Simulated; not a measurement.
# Ca2Pd6Hg8, PBEsol: a self-consistent calculation at fixed positions

Program: an electronic-structure code (development build), plane waves with its own PAW datasets. The cell is a known structure type with other elements put in, then strained and with its atoms displaced. It was generated, and needn't be a real material.

## Input

Lengths are in Å, energies in eV and positions fractional. Keys for the starting density, mixing and convergence are left out.

```yaml
crystal:
  lattice:
    - [6.73492, -0.032914, 0.051461]
    - [-0.032914, 6.799869, 0.087982]
    - [0.051461, 0.087982, 6.98512]
  atoms:
    - { symbol: Ca, position: [0.98629, 0.018694, 0.995489] }
    - { symbol: Ca, position: [0.515921, 0.526312, 0.500424] }
    - { symbol: Pd, position: [0.265525, 0.000283, 0.496252] }
    - { symbol: Pd, position: [0.471701, 0.743019, 0.022559] }
    - { symbol: Pd, position: [0.787144, 0.007213, 0.496823] }
    - { symbol: Pd, position: [0.524097, 0.244611, 0.961607] }
    - { symbol: Pd, position: [0.02309, 0.483645, 0.741588] }
    - { symbol: Pd, position: [0.013009, 0.484698, 0.257971] }
    - { symbol: Hg, position: [0.248012, 0.229361, 0.252169] }
    - { symbol: Hg, position: [0.258705, 0.744656, 0.77728] }
    - { symbol: Hg, position: [0.749057, 0.731121, 0.264872] }
    - { symbol: Hg, position: [0.727831, 0.257055, 0.737069] }
    - { symbol: Hg, position: [0.803153, 0.776957, 0.760128] }
    - { symbol: Hg, position: [0.761562, 0.23449, 0.252077] }
    - { symbol: Hg, position: [0.262835, 0.221522, 0.743127] }
    - { symbol: Hg, position: [0.256033, 0.764152, 0.268378] }
kpoints:
  mp_grid: { grid: [3, 3, 3], shift: [0.0, 0.0, 0.5] }
magnetization:
  spin_polarized: false
scf:
  occupations: { method: fermi_dirac }
  lower_state_search: "off"
hamiltonian:
  pseudopotentials: { kind: paw }
  xc: pbesol
basis:
  ecutwfc: 420
```

## Result

- Free energy: -154358.7845 eV per cell, -9647.4240 eV per atom (its zero depends on the PAW datasets)
- Energy extrapolated to zero smearing: -154358.6732 eV per cell
- Valence electrons: 288
- k-points at the start of the run: 14
- Spin: not polarised

Electrons near each atom are the smooth valence density's integral over a sphere (radii in Å: Ca 1.40, Pd 1.40, Hg 1.40). The spheres may overlap, only waves up to 11 Å⁻¹ are summed, and the values aren't ionic charges.

| Atom | Electrons |
|---|---|
| Ca 1 | 8.63 |
| Ca 2 | 8.58 |
| Pd 3 | 17.96 |
| Pd 4 | 17.83 |
| Pd 5 | 17.79 |
| Pd 6 | 18.09 |
| Pd 7 | 17.63 |
| Pd 8 | 17.70 |
| Hg 9 | 19.01 |
| Hg 10 | 19.07 |
| Hg 11 | 18.90 |
| Hg 12 | 19.40 |
| Hg 13 | 18.87 |
| Hg 14 | 19.04 |
| Hg 15 | 19.11 |
| Hg 16 | 19.19 |

Long-wave Fourier components of the smooth valence density, as its integral over the cell times exp(-iG·r), in electrons:

| h k l | d, Å | Re | Im |
|---|---|---|---|
| 0 0 1 | 6.983 | -4.58 | 0.98 |
| 0 1 0 | 6.798 | 8.44 | -3.56 |
| 1 0 0 | 6.734 | 4.16 | -4.02 |
| 0 1 1 | 4.935 | -8.14 | 2.85 |
| 1 0 1 | 4.885 | -16.6 | -3.26 |
| 1 0 -1 | 4.811 | -18.1 | -0.89 |
| 0 1 -1 | 4.810 | -19.9 | 0.91 |
| 1 -1 0 | 4.808 | -18.5 | -1.88 |
| 1 1 0 | 4.760 | -5.55 | -0.58 |
| 1 1 1 | 3.987 | -13.9 | 4.47 |
| 1 -1 -1 | 3.974 | -15.3 | 2.07 |
| 1 -1 1 | 3.947 | 5.28 | 1.68 |
| 1 1 -1 | 3.882 | 22.9 | 1.08 |
| 0 0 2 | 3.491 | -73.1 | 13.4 |

This state isn't known to be the ground state.
